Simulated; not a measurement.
# Ge4Cu2V4, a composed functional: a self-consistent calculation at fixed positions

Program: an electronic-structure code (development build), plane waves with its own PAW datasets. The cell is a known structure type with other elements put in, at an estimated volume. It was generated, and needn't be a real material.

## Input

Lengths are in Å, energies in eV and positions fractional. Keys for the starting density, mixing and convergence are left out.

```yaml
crystal:
  lattice:
    - [5.020776, 0.0, 0.0]
    - [0.0, 4.004114, 0.0]
    - [0.0, 0.0, 6.835235]
  atoms:
    - { symbol: Ge, position: [0.25, 0.5, 0.803] }
    - { symbol: Ge, position: [0.75, 0.5, 0.197] }
    - { symbol: Cu, position: [0.0, 0.0, 0.0] }
    - { symbol: Cu, position: [0.5, 0.0, 0.0] }
    - { symbol: V, position: [0.25, 0.5, 0.154] }
    - { symbol: V, position: [0.75, 0.5, 0.846] }
    - { symbol: V, position: [0.0, 0.5, 0.5] }
    - { symbol: V, position: [0.5, 0.5, 0.5] }
    - { symbol: Ge, position: [0.25, 0.0, 0.374] }
    - { symbol: Ge, position: [0.75, 0.0, 0.626] }
kpoints:
  mp_grid: { grid: [4, 5, 3], shift: [0.5, 0.0, 0.0] }
magnetization:
  spin_polarized: false
scf:
  occupations: { method: fermi_dirac }
  lower_state_search: "off"
hamiltonian:
  pseudopotentials: { kind: paw }
  xc:
    exchange: { pbe: { weight: 1.0, kappa: 0.573, mu: 0.23 } }
    correlation: pbe
basis:
  ecutwfc: 420
```

## Result

- Free energy: -42081.8049 eV per cell, -4208.1805 eV per atom (its zero depends on the PAW datasets)
- Energy extrapolated to zero smearing: -42081.7340 eV per cell
- Valence electrons: 146
- k-points at the start of the run: 12
- Spin: not polarised

Electrons near each atom are the smooth valence density's integral over a sphere (radii in Å: Ge 1.40, Cu 1.40, V 1.40). The spheres may overlap, only waves up to 11 Å⁻¹ are summed, and the values aren't ionic charges.

| Atom | Electrons |
|---|---|
| Ge 1 | 13.42 |
| Ge 2 | 13.42 |
| Cu 3 | 18.83 |
| Cu 4 | 18.83 |
| V 5 | 12.69 |
| V 6 | 12.69 |
| V 7 | 12.85 |
| V 8 | 12.85 |
| Ge 9 | 13.31 |
| Ge 10 | 13.31 |

Long-wave Fourier components of the smooth valence density, as its integral over the cell times exp(-iG·r), in electrons:

| h k l | d, Å | Re | Im |
|---|---|---|---|
| 0 0 1 | 6.835 | 15.9 | 0.00 |
| 1 0 1 | 4.046 | -11.3 | 0.00 |
| 1 0 -1 | 4.046 | 11.3 | 0.00 |
| 0 1 0 | 4.004 | -7.67 | 0.00 |
| 0 1 1 | 3.455 | 17.4 | 0.00 |
| 0 1 -1 | 3.455 | 17.4 | 0.00 |
| 0 0 2 | 3.418 | 26.0 | 0.00 |
| 1 1 1 | 2.846 | -17.9 | 0.00 |
| 1 1 -1 | 2.846 | 17.9 | 0.00 |
| 1 -1 1 | 2.846 | -17.9 | 0.00 |
| 1 -1 -1 | 2.846 | 17.9 | 0.00 |
| 1 0 2 | 2.825 | 15.3 | 0.00 |
| 1 0 -2 | 2.825 | -15.3 | 0.00 |
| 0 1 2 | 2.599 | 31.2 | 0.00 |

This state isn't known to be the ground state.
